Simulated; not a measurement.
# Sr2CuO3, HSE06: a self-consistent calculation at fixed positions

Program: an electronic-structure code (development build), plane waves with its own PAW datasets. The cell matches entry 2002247 of the Crystallography Open Database, at 0.998 times its volume per atom.

## Input

Lengths are in Å, energies in eV and positions fractional. Keys for the starting density, mixing and convergence are left out.

```yaml
crystal:
  lattice:
    - [-6.34017974, 1.95482213, 1.74145069]
    - [6.34017974, -1.95482213, 1.74145069]
    - [6.34017974, 1.95482213, -1.74145069]
  atoms:
    - { symbol: Sr, position: [0.5, 0.3524, 0.8524] }
    - { symbol: Sr, position: [0.5, 0.6476, 0.1476] }
    - { symbol: Cu, position: [0.5, 0.0, 0.5], spin: 1.0 }
    - { symbol: O, position: [0.5, 0.154, 0.654] }
    - { symbol: O, position: [0.5, 0.846, 0.346] }
    - { symbol: O, position: [0.0, 0.0, 0.0] }
kpoints:
  mp_grid: { grid: [7, 5, 5], shift: [0, 0, 0] }
magnetization:
  spin_polarized: true
scf:
  occupations: { method: fermi_dirac, width: 0.0645 }
hamiltonian:
  pseudopotentials: { kind: paw }
  xc: hse06
basis:
  ecutwfc: 420
```

## Result

- Free energy: -15424.4053 eV per cell, -2570.7342 eV per atom (its zero depends on the PAW datasets)
- Energy extrapolated to zero smearing: -15424.4053 eV per cell
- Valence electrons: 57
- k-points at the start of the run: 88
- Spin: collinear
- Total spin moment of the cell: about 1.0 μB

Electrons near each atom are the smooth valence density's integral over a sphere (radii in Å: Sr 1.40, Cu 1.40, O 0.95). The spheres may overlap, only waves up to 11 Å⁻¹ are summed, and the values aren't ionic charges. The spin moments are the program's own, from other spheres that don't overlap.

| Atom | Electrons | Spin moment, μB |
|---|---|---|
| Sr 1 | 8.13 | 0.00 |
| Sr 2 | 8.13 | 0.00 |
| Cu 3 | 19.06 | 0.69 |
| O 4 | 5.69 | 0.09 |
| O 5 | 5.69 | 0.09 |
| O 6 | 5.73 | 0.14 |

Long-wave Fourier components of the smooth valence density, as its integral over the cell times exp(-iG·r), in electrons:

| h k l | d, Å | Re | Im |
|---|---|---|---|
| 1 -1 -1 | 6.340 | 14.7 | 0.00 |
| 0 0 1 | 3.736 | -9.32 | 0.00 |
| 1 -1 0 | 3.736 | -9.32 | 0.00 |
| 0 1 0 | 3.358 | 19.3 | 0.00 |
| 1 0 -1 | 3.358 | 19.3 | 0.00 |
| 2 -2 -2 | 3.170 | 3.87 | 0.00 |
| 1 -1 -2 | 2.870 | -9.27 | 0.00 |
| 2 -2 -1 | 2.870 | -9.27 | 0.00 |
| 1 -2 -1 | 2.688 | 17.3 | 0.00 |
| 2 -1 -2 | 2.688 | 17.3 | 0.00 |
| 0 1 -1 | 2.601 | -25.4 | 0.00 |
| 1 0 0 | 2.601 | -25.4 | 0.00 |
| 0 1 1 | 2.406 | -4.42 | 0.00 |
| 1 0 -2 | 2.406 | -4.42 | 0.00 |

This state isn't known to be the ground state.
